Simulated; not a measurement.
# Se2CrCu, PBE: a self-consistent calculation at fixed positions

Program: an electronic-structure code (development build), plane waves with its own PAW datasets. The cell matches entry 1537382 of the Crystallography Open Database, at 1.032 times its volume per atom.

## Input

Lengths are in Å, energies in eV and positions fractional. Keys for the starting density, mixing and convergence are left out.

```yaml
crystal:
  lattice:
    - [3.708263, 0.0, 0.0]
    - [-1.854131, 3.211452, 0.0]
    - [-1.854131, 1.070484, 6.535871]
  atoms:
    - { symbol: Se, position: [0.0, 0.0, 0.0] }
    - { symbol: Se, position: [0.13, 0.87, 0.39] }
    - { symbol: Cr, position: [0.74, 0.26, 0.22] }
    - { symbol: Cu, position: [0.26, 0.74, 0.78] }
kpoints:
  mp_grid: { grid: [6, 6, 3], shift: [0.5, 0.5, 0.5] }
magnetization:
  spin_polarized: false
scf:
  occupations: { method: fermi_dirac }
  lower_state_search: "off"
hamiltonian:
  pseudopotentials: { kind: paw }
  xc: pbe
basis:
  ecutwfc: 420
```

## Result

- Free energy: -20940.3045 eV per cell, -5235.0761 eV per atom (its zero depends on the PAW datasets)
- Energy extrapolated to zero smearing: -20940.2345 eV per cell
- Valence electrons: 65
- k-points at the start of the run: 33
- Spin: not polarised

Electrons near each atom are the smooth valence density's integral over a sphere (radii in Å: Se 1.40, Cr 1.40, Cu 1.40). The spheres may overlap, only waves up to 11 Å⁻¹ are summed, and the values aren't ionic charges.

| Atom | Electrons |
|---|---|
| Se 1 | 15.22 |
| Se 2 | 15.22 |
| Cr 3 | 13.52 |
| Cu 4 | 18.30 |

Long-wave Fourier components of the smooth valence density, as its integral over the cell times exp(-iG·r), in electrons:

| h k l | d, Å | Re | Im |
|---|---|---|---|
| 0 0 1 | 6.536 | 8.99 | -4.22 |
| 0 0 2 | 3.268 | -9.64 | 13.2 |
| 0 1 0 | 3.169 | 17.4 | 13.3 |
| 1 0 0 | 3.169 | 17.4 | -13.3 |
| 1 -1 -1 | 3.169 | 17.4 | 13.3 |
| 0 1 1 | 3.052 | -13.7 | -10.3 |
| 1 0 -1 | 3.052 | -13.7 | 10.3 |
| 1 -1 0 | 3.052 | -13.7 | -10.3 |
| 0 1 -1 | 2.686 | 21.8 | 0.03 |
| 1 0 1 | 2.686 | 21.8 | -0.03 |
| 1 -1 -2 | 2.686 | 21.8 | 0.03 |
| 0 1 2 | 2.485 | -2.69 | 2.80 |
| 1 0 -2 | 2.485 | -2.69 | -2.80 |
| 1 -1 1 | 2.485 | -2.69 | 2.80 |

This state isn't known to be the ground state.
